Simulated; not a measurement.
# Y8Ir2, PBE: a self-consistent calculation at fixed positions

Program: an electronic-structure code (development build), plane waves with its own PAW datasets. The cell is a known structure type with other elements put in, at an estimated volume. It was generated, and needn't be a real material.

## Input

Lengths are in Å, energies in eV and positions fractional. Keys for the starting density, mixing and convergence are left out.

```yaml
crystal:
  lattice:
    - [-4.385551, 4.385551, 4.030983]
    - [4.385551, -4.385551, 4.030983]
    - [4.385551, 4.385551, -4.030983]
  atoms:
    - { symbol: "Y", position: [0.2351, 0.9308, 0.3043] }
    - { symbol: "Y", position: [0.6808, 0.8765, 0.1957] }
    - { symbol: "Y", position: [0.6265, 0.9308, 0.6957] }
    - { symbol: "Y", position: [0.6808, 0.4851, 0.8043] }
    - { symbol: "Y", position: [0.5149, 0.3192, 0.1957] }
    - { symbol: "Y", position: [0.0692, 0.7649, 0.6957] }
    - { symbol: "Y", position: [0.1235, 0.3192, 0.8043] }
    - { symbol: "Y", position: [0.0692, 0.3735, 0.3043] }
    - { symbol: Ir, position: [0.0, 0.0, 0.0] }
    - { symbol: Ir, position: [0.75, 0.25, 0.5] }
kpoints:
  mp_grid: { grid: [3, 3, 3], shift: [0.0, 0.0, 0.0] }
magnetization:
  spin_polarized: false
scf:
  occupations: { method: methfessel_paxton, width: 0.016 }
  lower_state_search: "off"
hamiltonian:
  pseudopotentials: { kind: paw }
  xc: pbe
basis:
  ecutwfc: 420
```

## Result

- Free energy: -54663.6383 eV per cell, -5466.3638 eV per atom (its zero depends on the PAW datasets)
- Energy extrapolated to zero smearing: -54663.6380 eV per cell
- Valence electrons: 122
- k-points at the start of the run: 6
- Spin: not polarised

Electrons near each atom are the smooth valence density's integral over a sphere (radii in Å: Y 1.40, Ir 1.40). The spheres may overlap, only waves up to 11 Å⁻¹ are summed, and the values aren't ionic charges.

| Atom | Electrons |
|---|---|
| Y 1 | 8.87 |
| Y 2 | 8.87 |
| Y 3 | 8.87 |
| Y 4 | 8.87 |
| Y 5 | 8.87 |
| Y 6 | 8.87 |
| Y 7 | 8.87 |
| Y 8 | 8.87 |
| Ir 9 | 16.10 |
| Ir 10 | 16.10 |

Long-wave Fourier components of the smooth valence density, as its integral over the cell times exp(-iG·r), in electrons:

| h k l | d, Å | Re | Im |
|---|---|---|---|
| 0 1 0 | 5.936 | 15.5 | -15.5 |
| 0 1 -1 | 5.936 | 15.5 | 15.5 |
| 1 0 0 | 5.936 | 15.5 | 15.5 |
| 1 0 -1 | 5.936 | 15.5 | -15.5 |
| 1 -1 1 | 4.386 | 33.1 | 0.00 |
| 1 -1 -1 | 4.386 | 33.1 | 0.00 |
| 0 1 1 | 3.527 | 1.40 | 1.40 |
| 0 1 -2 | 3.527 | 1.40 | -1.40 |
| 1 0 1 | 3.527 | 1.40 | -1.40 |
| 1 0 -2 | 3.527 | 1.40 | 1.40 |
| 1 -2 0 | 3.527 | 1.40 | -1.40 |
| 1 -2 1 | 3.527 | 1.40 | 1.40 |
| 2 -1 0 | 3.527 | 1.40 | -1.40 |
| 2 -1 -1 | 3.527 | 1.40 | 1.40 |

This state isn't known to be the ground state.
